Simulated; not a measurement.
# SnMg2, PBE: a self-consistent calculation at fixed positions

Program: an electronic-structure code (development build), plane waves with its own PAW datasets. The cell is a slab in vacuum. It was generated, and needn't be a real material.

## Input

Lengths are in Å, energies in eV and positions fractional. Keys for the starting density, mixing and convergence are left out.

```yaml
crystal:
  lattice:
    - [4.826319, 0.0, 0.0]
    - [2.325768, 4.226881, 0.0]
    - [0.0, 0.0, 11.618313]
  atoms:
    - { symbol: Sn, position: [0.037095, 0.045818, 0.041858] }
    - { symbol: Mg, position: [0.374922, 0.37648, 0.127367] }
    - { symbol: Mg, position: [0.039787, 0.029322, 0.290157] }
kpoints:
  mp_grid: { grid: [4, 4, 1], shift: [0.5, 0.5, 0.0] }
magnetization:
  spin_polarized: false
scf:
  occupations: { method: fermi_dirac }
  lower_state_search: "off"
hamiltonian:
  pseudopotentials: { kind: paw }
  xc: pbe
basis:
  ecutwfc: 420
```

## Result

- Free energy: -9869.7824 eV per cell, -3289.9275 eV per atom (its zero depends on the PAW datasets)
- Energy extrapolated to zero smearing: -9869.7303 eV per cell
- Valence electrons: 34
- k-points at the start of the run: 8
- Spin: not polarised

Electrons near each atom are the smooth valence density's integral over a sphere (radii in Å: Sn 1.40, Mg 1.40). The spheres may overlap, only waves up to 11 Å⁻¹ are summed, and the values aren't ionic charges.

| Atom | Electrons |
|---|---|
| Sn 1 | 12.16 |
| Mg 2 | 8.81 |
| Mg 3 | 8.71 |

Long-wave Fourier components of the smooth valence density, as its integral over the cell times exp(-iG·r), in electrons:

| h k l | d, Å | Re | Im |
|---|---|---|---|
| 0 0 1 | 11.618 | 17.4 | -19.7 |
| 0 0 2 | 5.809 | 2.27 | -10.7 |
| 1 0 0 | 4.229 | 12.1 | -10.0 |
| 0 1 0 | 4.227 | 12.0 | -9.97 |
| 1 1 0 | 4.154 | 16.1 | -0.48 |
| 1 0 1 | 3.974 | -2.83 | -11.5 |
| 1 0 -1 | 3.974 | 10.1 | 0.34 |
| 0 1 1 | 3.972 | -2.64 | -12.2 |
| 0 1 -1 | 3.972 | 9.50 | -0.22 |
| 1 1 1 | 3.911 | 7.65 | -7.65 |
| 1 1 -1 | 3.911 | 5.44 | 10.6 |
| 0 0 3 | 3.873 | 6.28 | -6.63 |
| 1 0 2 | 3.419 | -4.08 | 4.20 |
| 1 0 -2 | 3.419 | 6.80 | -4.25 |

This state isn't known to be the ground state.
